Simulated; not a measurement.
# O6B2Gd2, a composed functional: a self-consistent calculation at fixed positions

Program: an electronic-structure code (development build), plane waves with its own PAW datasets. The cell matches entry 4001742 of the Crystallography Open Database, at 1.024 times its volume per atom.

## Input

Lengths are in Å, energies in eV and positions fractional. Keys for the starting density, mixing and convergence are left out.

```yaml
crystal:
  lattice:
    - [2.073842, 3.591999, 0.0]
    - [-2.073842, 3.591999, 0.0]
    - [0.0, 0.0, 8.659401]
  atoms:
    - { symbol: O, position: [0.148, 0.148, 0.25] }
    - { symbol: O, position: [0.852, 0.296, 0.75] }
    - { symbol: O, position: [0.704, 0.148, 0.25] }
    - { symbol: O, position: [0.852, 0.852, 0.75] }
    - { symbol: O, position: [0.148, 0.704, 0.25] }
    - { symbol: O, position: [0.296, 0.852, 0.75] }
    - { symbol: B, position: [0.3333, 0.3334, 0.25] }
    - { symbol: B, position: [0.6666, 0.6667, 0.75] }
    - { symbol: Gd, position: [0.0, 0.0, 0.0] }
    - { symbol: Gd, position: [0.0, 0.0, 0.5] }
kpoints:
  mp_grid: { grid: [5, 5, 2], shift: [0.0, 0.0, 0.0] }
magnetization:
  spin_polarized: false
scf:
  occupations: { method: fermi_dirac }
  lower_state_search: standard
hamiltonian:
  pseudopotentials: { kind: paw }
  xc: { exchange: r2scan, correlation: pbe }
total_charge: 2
basis:
  ecutwfc: 500
```

## Result

- Free energy: -22413.7585 eV per cell, -2241.3758 eV per atom (its zero depends on the PAW datasets)
- Energy extrapolated to zero smearing: -22413.5199 eV per cell
- Valence electrons: 76
- k-points at the start of the run: 18
- Spin: not polarised

Electrons near each atom are the smooth valence density's integral over a sphere (radii in Å: O 0.95, B 1.15, Gd 1.40). The spheres may overlap, only waves up to 11 Å⁻¹ are summed, and the values aren't ionic charges.

| Atom | Electrons |
|---|---|
| O 1 | 5.87 |
| O 2 | 5.87 |
| O 3 | 5.87 |
| O 4 | 5.87 |
| O 5 | 5.87 |
| O 6 | 5.87 |
| B 7 | 5.94 |
| B 8 | 5.94 |
| Gd 9 | 15.65 |
| Gd 10 | 15.65 |

Long-wave Fourier components of the smooth valence density, as its integral over the cell times exp(-iG·r), in electrons:

| h k l | d, Å | Re | Im |
|---|---|---|---|
| 0 0 2 | 4.330 | -9.44 | 0.00 |
| 0 1 0 | 3.592 | 31.6 | 0.00 |
| 1 0 0 | 3.592 | 31.6 | 0.00 |
| 1 1 0 | 3.592 | 31.6 | 0.00 |
| 0 1 1 | 3.318 | -8.52 | 0.00 |
| 0 1 -1 | 3.318 | 8.52 | 0.00 |
| 1 0 1 | 3.318 | -8.52 | 0.00 |
| 1 0 -1 | 3.318 | 8.52 | 0.00 |
| 1 1 1 | 3.318 | 8.52 | 0.00 |
| 1 1 -1 | 3.318 | -8.52 | 0.00 |
| 0 1 2 | 2.764 | 13.3 | 0.00 |
| 0 1 -2 | 2.764 | 13.3 | 0.00 |
| 1 0 2 | 2.764 | 13.3 | 0.00 |
| 1 0 -2 | 2.764 | 13.3 | 0.00 |

This state isn't known to be the ground state.
